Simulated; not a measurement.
# Si2C2, a composed functional: a self-consistent calculation at fixed positions

Program: an electronic-structure code (development build), plane waves with its own PAW datasets. The cell is strained, with displaced atoms. It was generated, and needn't be a real material.

## Input

Lengths are in Å, energies in eV and positions fractional. Keys for the starting density, mixing and convergence are left out.

```yaml
crystal:
  lattice:
    - [-2.227394, 4.286517, 2.127173]
    - [2.174392, -0.040346, 2.154864]
    - [2.15588, 2.118418, -0.021834]
  atoms:
    - { symbol: Si, position: [0.983828, 0.017471, 0.024332] }
    - { symbol: Si, position: [0.499491, 0.488997, 0.023834] }
    - { symbol: C, position: [0.128139, 0.375539, 0.231915] }
    - { symbol: C, position: [0.62074, 0.881157, 0.288788] }
kpoints:
  mp_grid: { grid: [4, 7, 7], shift: [0.0, 0.0, 0.0] }
magnetization:
  spin_polarized: false
scf:
  occupations: { method: fermi_dirac }
  lower_state_search: "off"
hamiltonian:
  pseudopotentials: { kind: paw }
  xc: { exchange: { slater: 0.82, b88: 0.18 }, correlation: pbe }
basis:
  ecutwfc: 420
```

## Result

- Free energy: -1686.4471 eV per cell, -421.6118 eV per atom (its zero depends on the PAW datasets)
- Energy extrapolated to zero smearing: -1686.4464 eV per cell
- Valence electrons: 16
- k-points at the start of the run: 99
- Spin: not polarised

Electrons near each atom are the smooth valence density's integral over a sphere (radii in Å: Si 1.40, C 1.06). The spheres may overlap, only waves up to 11 Å⁻¹ are summed, and the values aren't ionic charges.

| Atom | Electrons |
|---|---|
| Si 1 | 4.65 |
| Si 2 | 4.68 |
| C 3 | 4.21 |
| C 4 | 4.30 |

Long-wave Fourier components of the smooth valence density, as its integral over the cell times exp(-iG·r), in electrons:

| h k l | d, Å | Re | Im |
|---|---|---|---|
| 1 0 0 | 4.999 | -0.10 | 0.10 |
| 0 1 0 | 2.618 | 0.08 | -0.16 |
| 0 1 1 | 2.599 | -0.67 | -0.68 |
| 1 0 1 | 2.586 | 0.46 | -0.43 |
| 1 -1 0 | 2.521 | 1.00 | 4.17 |
| 2 0 0 | 2.499 | 1.07 | -3.92 |
| 0 0 1 | 2.493 | 0.78 | -4.09 |
| 1 1 1 | 2.459 | 1.26 | 3.71 |
| 1 -1 -1 | 2.178 | -2.52 | -0.13 |
| 1 1 0 | 2.159 | -2.55 | 0.05 |
| 2 0 1 | 2.140 | -2.49 | 0.15 |
| 2 -1 0 | 2.005 | 0.10 | -0.10 |
| 1 0 -1 | 1.991 | 0.36 | -0.35 |
| 2 1 1 | 1.951 | -0.33 | 0.26 |

This state isn't known to be the ground state.
